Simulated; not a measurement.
# PdRb2Se6, PBE: a self-consistent calculation at fixed positions

Program: an electronic-structure code (development build), plane waves with its own PAW datasets. The cell is a known structure type with other elements put in, then strained and with its atoms displaced. It was generated, and needn't be a real material.

## Input

Lengths are in Å, energies in eV and positions fractional. Keys for the starting density, mixing and convergence are left out.

```yaml
crystal:
  lattice:
    - [-0.00091, 4.670653, 4.691294]
    - [4.759107, -0.054626, 4.74501]
    - [4.638104, 4.603366, 0.066377]
  atoms:
    - { symbol: Pd, position: [0.001294, 0.02058, 0.984123] }
    - { symbol: Rb, position: [0.242362, 0.254721, 0.214649] }
    - { symbol: Rb, position: [0.75159, 0.738923, 0.738267] }
    - { symbol: Se, position: [0.750075, 0.276528, 0.258942] }
    - { symbol: Se, position: [0.240628, 0.738386, 0.279574] }
    - { symbol: Se, position: [0.218953, 0.747006, 0.753066] }
    - { symbol: Se, position: [0.777944, 0.237117, 0.746555] }
    - { symbol: Se, position: [0.230778, 0.245209, 0.771709] }
    - { symbol: Se, position: [0.769188, 0.741842, 0.248415] }
kpoints:
  mp_grid: { grid: [4, 4, 4], shift: [0.5, 0.0, 0.5] }
magnetization:
  spin_polarized: false
scf:
  occupations: { method: fermi_dirac }
  lower_state_search: "off"
hamiltonian:
  pseudopotentials: { kind: paw }
  xc: pbe
basis:
  ecutwfc: 420
```

## Result

- Free energy: -46321.0266 eV per cell, -5146.7807 eV per atom (its zero depends on the PAW datasets)
- Energy extrapolated to zero smearing: -46320.9084 eV per cell
- Valence electrons: 132
- k-points at the start of the run: 32
- Spin: not polarised

Electrons near each atom are the smooth valence density's integral over a sphere (radii in Å: Pd 1.40, Rb 1.40, Se 1.40). The spheres may overlap, only waves up to 11 Å⁻¹ are summed, and the values aren't ionic charges.

| Atom | Electrons |
|---|---|
| Pd 1 | 18.18 |
| Rb 2 | 7.58 |
| Rb 3 | 7.56 |
| Se 4 | 14.85 |
| Se 5 | 14.83 |
| Se 6 | 14.91 |
| Se 7 | 15.17 |
| Se 8 | 15.21 |
| Se 9 | 14.89 |

Long-wave Fourier components of the smooth valence density, as its integral over the cell times exp(-iG·r), in electrons:

| h k l | d, Å | Re | Im |
|---|---|---|---|
| 0 1 0 | 5.495 | 11.9 | -1.84 |
| 1 0 0 | 5.412 | 25.2 | -0.03 |
| 1 1 1 | 5.410 | 10.2 | -0.68 |
| 0 0 1 | 5.309 | 15.0 | 1.81 |
| 0 1 1 | 4.697 | 29.1 | -0.31 |
| 1 1 0 | 4.684 | 28.2 | -2.49 |
| 1 0 1 | 4.663 | 29.0 | 2.91 |
| 1 2 1 | 3.360 | -0.50 | 1.70 |
| 1 -1 0 | 3.353 | -0.88 | -0.26 |
| 2 1 1 | 3.310 | -2.14 | 6.43 |
| 0 1 -1 | 3.299 | -1.37 | -10.9 |
| 1 0 -1 | 3.275 | -1.44 | -6.50 |
| 1 1 2 | 3.267 | -1.22 | 6.28 |
| 0 2 1 | 2.870 | 15.8 | -2.45 |

This state isn't known to be the ground state.
